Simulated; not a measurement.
# Sr2Sn3H2Ga2Co2Nb, PBE: a self-consistent calculation at fixed positions

Program: an electronic-structure code (development build), plane waves with its own PAW datasets. The cell is a stack of two films. It was generated, and needn't be a real material.

## Input

Lengths are in Å, energies in eV and positions fractional. Keys for the starting density, mixing and convergence are left out.

```yaml
crystal:
  lattice:
    - [4.437692, -0.01135, -0.015071]
    - [-2.209014, -3.85766, 0.003947]
    - [-0.052086, 0.01432, 15.344006]
  atoms:
    - { symbol: Sr, position: [0.235783, 0.891079, 0.082172] }
    - { symbol: Sr, position: [0.228026, 0.88495, 0.437077] }
    - { symbol: Sn, position: [0.871155, 0.217283, 0.235972] }
    - { symbol: Sn, position: [0.906337, 0.276824, 0.58422] }
    - { symbol: H, position: [0.527281, 0.540319, 0.064205] }
    - { symbol: H, position: [0.556937, 0.562342, 0.404802] }
    - { symbol: Ga, position: [0.531334, 0.595594, 0.285573] }
    - { symbol: Ga, position: [0.56826, 0.591257, 0.642319] }
    - { symbol: Co, position: [0.980899, 0.565453, 0.820036] }
    - { symbol: Co, position: [0.309125, 0.256277, 0.927736] }
    - { symbol: Nb, position: [0.321287, 0.276574, 0.75218] }
    - { symbol: Sn, position: [0.682461, 0.963608, 0.889549] }
kpoints:
  mp_grid: { grid: [5, 5, 2], shift: [0.5, 0.0, 0.5] }
magnetization:
  spin_polarized: false
scf:
  occupations: { method: fermi_dirac }
  lower_state_search: "off"
hamiltonian:
  pseudopotentials: { kind: paw }
  xc: pbe
basis:
  ecutwfc: 420
```

## Result

- Free energy: -47561.6545 eV per cell, -3963.4712 eV per atom (its zero depends on the PAW datasets)
- Energy extrapolated to zero smearing: -47561.5235 eV per cell
- Valence electrons: 137
- k-points at the start of the run: 25
- Spin: not polarised

Electrons near each atom are the smooth valence density's integral over a sphere (radii in Å: Sr 1.40, Sn 1.40, H 0.66, Ga 1.40, Co 1.39, Nb 1.40). The spheres may overlap, only waves up to 11 Å⁻¹ are summed, and the values aren't ionic charges.

| Atom | Electrons |
|---|---|
| Sr 1 | 8.04 |
| Sr 2 | 8.01 |
| Sn 3 | 12.38 |
| Sn 4 | 12.33 |
| H 5 | 0.60 |
| H 6 | 0.64 |
| Ga 7 | 12.10 |
| Ga 8 | 12.55 |
| Co 9 | 16.47 |
| Co 10 | 16.51 |
| Nb 11 | 11.42 |
| Sn 12 | 12.34 |

Long-wave Fourier components of the smooth valence density, as its integral over the cell times exp(-iG·r), in electrons:

| h k l | d, Å | Re | Im |
|---|---|---|---|
| 0 0 1 | 15.344 | 11.1 | 25.3 |
| 0 0 2 | 7.672 | -18.1 | 17.0 |
| 0 0 3 | 5.115 | -5.27 | 31.2 |
| 0 1 0 | 3.863 | -14.7 | -14.5 |
| 1 0 0 | 3.857 | -3.54 | -2.56 |
| 1 -1 0 | 3.840 | 9.74 | 6.67 |
| 0 0 4 | 3.836 | -8.90 | -5.33 |
| 0 1 -1 | 3.748 | 1.81 | 5.33 |
| 1 0 -1 | 3.746 | -4.73 | -15.5 |
| 0 1 1 | 3.745 | 17.9 | -18.0 |
| 1 0 1 | 3.734 | 3.65 | -7.07 |
| 1 -1 -1 | 3.729 | -5.06 | -11.4 |
| 1 -1 1 | 3.720 | 10.1 | -2.12 |
| 1 0 -2 | 3.455 | -9.24 | -12.7 |

This state isn't known to be the ground state.
